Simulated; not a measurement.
# SeNa8, a composed functional: a self-consistent calculation at fixed positions

Program: an electronic-structure code (development build), plane waves with its own PAW datasets. The system is an isolated atom, molecule or cluster in a periodic box.

## Input

Lengths are in Å, energies in eV and positions fractional. Keys for the starting density, mixing and convergence are left out.

```yaml
crystal:
  lattice:
    - [13.270116, 0.0, 0.0]
    - [0.0, 13.270116, 0.0]
    - [0.0, 0.0, 13.270116]
  atoms:
    - { symbol: Se, position: [0.5, 0.5, 0.5] }
    - { symbol: Na, position: [0.372213872, 0.627786128, 0.372213872] }
    - { symbol: Na, position: [0.372213872, 0.372213872, 0.372213872] }
    - { symbol: Na, position: [0.372213872, 0.372213872, 0.627786128] }
    - { symbol: Na, position: [0.627786128, 0.627786128, 0.372213872] }
    - { symbol: Na, position: [0.372213872, 0.627786128, 0.627786128] }
    - { symbol: Na, position: [0.627786128, 0.372213872, 0.372213872] }
    - { symbol: Na, position: [0.627786128, 0.627786128, 0.627786128] }
    - { symbol: Na, position: [0.627786128, 0.372213872, 0.627786128] }
kpoints:
  mp_grid: { grid: [1, 1, 1], shift: [0.0, 0.0, 0.0] }
magnetization:
  spin_polarized: false
scf:
  occupations: { method: cold, width: 0.0105 }
  lower_state_search: "off"
hamiltonian:
  pseudopotentials: { kind: paw }
  xc: { exchange: { rpw86: 0.14, rpbe: 0.86 }, correlation: lda }
basis:
  ecutwfc: 420
```

## Result

- Free energy: -17528.5024 eV per cell, -1947.6114 eV per atom (its zero depends on the PAW datasets)
- Energy extrapolated to zero smearing: -17528.4998 eV per cell
- Valence electrons: 88
- k-points at the start of the run: 1
- Spin: not polarised

Electrons near each atom are the smooth valence density's integral over a sphere (radii in Å: Se 1.40, Na 1.40). The spheres may overlap, only waves up to 11 Å⁻¹ are summed, and the values aren't ionic charges.

| Atom | Electrons |
|---|---|
| Se 1 | 15.12 |
| Na 2 | 8.21 |
| Na 3 | 8.21 |
| Na 4 | 8.21 |
| Na 5 | 8.21 |
| Na 6 | 8.21 |
| Na 7 | 8.21 |
| Na 8 | 8.21 |
| Na 9 | 8.21 |

Long-wave Fourier components of the smooth valence density, as its integral over the cell times exp(-iG·r), in electrons:

| h k l | d, Å | Re | Im |
|---|---|---|---|
| 0 0 1 | 13.270 | -64.4 | 0.00 |
| 0 1 0 | 13.270 | -64.4 | 0.00 |
| 1 0 0 | 13.270 | -64.4 | 0.00 |
| 0 1 1 | 9.383 | 48.4 | 0.00 |
| 0 1 -1 | 9.383 | 48.4 | 0.00 |
| 1 0 1 | 9.383 | 48.4 | 0.00 |
| 1 0 -1 | 9.383 | 48.4 | 0.00 |
| 1 1 0 | 9.383 | 48.4 | 0.00 |
| 1 -1 0 | 9.383 | 48.4 | 0.00 |
| 1 1 1 | 7.662 | -37.5 | 0.00 |
| 1 1 -1 | 7.662 | -37.5 | 0.00 |
| 1 -1 1 | 7.662 | -37.5 | 0.00 |
| 1 -1 -1 | 7.662 | -37.5 | 0.00 |
| 0 0 2 | 6.635 | 12.7 | 0.00 |

This state isn't known to be the ground state.
